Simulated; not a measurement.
# SrFeO2, LC-ωPBE: a self-consistent calculation at fixed positions

Program: an electronic-structure code (development build), plane waves with its own PAW datasets. The cell is strained, with displaced atoms. It was generated, and needn't be a real material.

## Input

Lengths are in Å, energies in eV and positions fractional. Keys for the starting density, mixing and convergence are left out.

```yaml
crystal:
  lattice:
    - [4.102027, 0.021257, 0.008907]
    - [0.021257, 4.038201, -0.038005]
    - [0.007755, -0.033089, 3.489358]
  atoms:
    - { symbol: Sr, position: [0.492555, 0.487477, 0.494524] }
    - { symbol: Fe, position: [0.960686, 9.8e-05, 0.008669], spin: 4.0 }
    - { symbol: O, position: [0.523833, 0.008771, 0.010311] }
    - { symbol: O, position: [0.002679, 0.493235, 0.012756] }
kpoints:
  mp_grid: { grid: [5, 5, 5], shift: [0, 0, 0] }
magnetization:
  spin_polarized: true
scf:
  occupations: { method: fermi_dirac }
hamiltonian:
  pseudopotentials: { kind: paw }
  xc: lc_wpbe
basis:
  ecutwfc: 420
```

## Result

- Free energy: -9165.1697 eV per cell, -2291.2924 eV per atom (its zero depends on the PAW datasets)
- Energy extrapolated to zero smearing: -9165.1697 eV per cell
- Valence electrons: 38
- k-points at the start of the run: 63
- Spin: collinear
- Total spin moment of the cell: about 4.0 μB

Electrons near each atom are the smooth valence density's integral over a sphere (radii in Å: Sr 1.40, Fe 1.40, O 0.95). The spheres may overlap, only waves up to 11 Å⁻¹ are summed, and the values aren't ionic charges. The spin moments are the program's own, from other spheres that don't overlap.

| Atom | Electrons | Spin moment, μB |
|---|---|---|
| Sr 1 | 8.05 | 0.00 |
| Fe 2 | 15.80 | 3.18 |
| O 3 | 5.75 | 0.15 |
| O 4 | 5.71 | 0.13 |

Long-wave Fourier components of the smooth valence density, as its integral over the cell times exp(-iG·r), in electrons:

| h k l | d, Å | Re | Im |
|---|---|---|---|
| 1 0 0 | 4.102 | 6.32 | 3.62 |
| 0 1 0 | 4.037 | 6.65 | -1.02 |
| 0 0 1 | 3.489 | 16.6 | -1.58 |
| 1 1 0 | 2.893 | 6.29 | 4.11 |
| 1 -1 0 | 2.862 | 6.20 | 3.30 |
| 0 1 -1 | 2.665 | 14.5 | 0.27 |
| 1 0 1 | 2.663 | 14.3 | 2.80 |
| 1 0 -1 | 2.652 | 13.9 | 3.76 |
| 0 1 1 | 2.615 | 14.2 | -0.48 |
| 1 1 -1 | 2.238 | -1.08 | 2.60 |
| 1 -1 1 | 2.231 | -0.80 | 2.81 |
| 1 1 1 | 2.216 | -0.66 | 2.41 |
| 1 -1 -1 | 2.195 | -1.00 | 2.92 |
| 2 0 0 | 2.051 | 16.3 | 3.33 |

This state isn't known to be the ground state. A hybrid can settle in a wrong state on a partly filled d or f shell, so these values are doubtful.
